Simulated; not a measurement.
# Cl2O2Yb2, PBE +U: a self-consistent calculation at fixed positions

Program: an electronic-structure code (development build), plane waves with its own PAW datasets. The cell is a known structure type with other elements put in, at an estimated volume. It was generated, and needn't be a real material.

## Input

Lengths are in Å, energies in eV and positions fractional. Keys for the starting density, mixing and convergence are left out.

```yaml
crystal:
  lattice:
    - [3.896493, 0.0, 0.0]
    - [0.0, 3.896493, 0.0]
    - [0.0, 0.0, 6.604556]
  atoms:
    - { symbol: Cl, position: [0.0, 0.5, 0.635] }
    - { symbol: Cl, position: [0.5, 0.0, 0.365] }
    - { symbol: O, position: [0.0, 0.0, 0.0] }
    - { symbol: O, position: [0.5, 0.5, 0.0] }
    - { symbol: Yb, position: [0.0, 0.5, 0.18], spin: 1.0 }
    - { symbol: Yb, position: [0.5, 0.0, 0.82], spin: -1.0 }
kpoints:
  mp_grid: { grid: [5, 5, 3], shift: [0.0, 0.0, 0.0] }
magnetization:
  spin_polarized: true
scf:
  occupations: { method: fermi_dirac }
hamiltonian:
  pseudopotentials: { kind: paw }
  xc: pbe
  hubbard:
    sites: [{ species: Yb, l: f, u_eff: 6.46 }]
    projectors: all-electron-ortho-atomic
basis:
  ecutwfc: 420
```

## Result

- Free energy: -30892.7127 eV per cell, -5148.7854 eV per atom (its zero depends on the PAW datasets)
- Energy extrapolated to zero smearing: -30892.7113 eV per cell
- Valence electrons: 74
- k-points at the start of the run: 12
- Spin: collinear
- Total spin moment of the cell: about 0.0 μB

Electrons near each atom are the smooth valence density's integral over a sphere (radii in Å: Cl 1.28, O 0.95, Yb 1.40). The spheres may overlap, only waves up to 11 Å⁻¹ are summed, and the values aren't ionic charges. The spin moments are the program's own, from other spheres that don't overlap.

| Atom | Electrons | Spin moment, μB |
|---|---|---|
| Cl 1 | 6.27 | 0.00 |
| Cl 2 | 6.27 | 0.00 |
| O 3 | 5.72 | 0.00 |
| O 4 | 5.72 | 0.00 |
| Yb 5 | 21.89 | 0.96 |
| Yb 6 | 21.89 | -0.96 |

Long-wave Fourier components of the smooth valence density, as the integral over the cell of the density times exp(-iG·r), in electrons:

| h k l | d, Å | Re | Im |
|---|---|---|---|
| 0 0 1 | 6.605 | 21.9 | 0.00 |
| 0 1 1 | 3.356 | 0.00 | 25.1 |
| 0 1 -1 | 3.356 | 0.00 | -25.1 |
| 1 0 1 | 3.356 | 0.00 | -25.1 |
| 1 0 -1 | 3.356 | 0.00 | 25.1 |
| 0 0 2 | 3.302 | -13.1 | 0.00 |
| 1 1 0 | 2.755 | -28.4 | 0.00 |
| 1 -1 0 | 2.755 | -28.4 | 0.00 |
| 1 1 1 | 2.543 | -0.78 | 0.00 |
| 1 1 -1 | 2.543 | -0.78 | 0.00 |
| 1 -1 1 | 2.543 | -0.78 | 0.00 |
| 1 -1 -1 | 2.543 | -0.78 | 0.00 |
| 0 1 2 | 2.519 | 0.00 | 27.5 |
| 0 1 -2 | 2.519 | 0.00 | -27.5 |

This state isn't known to be the ground state.
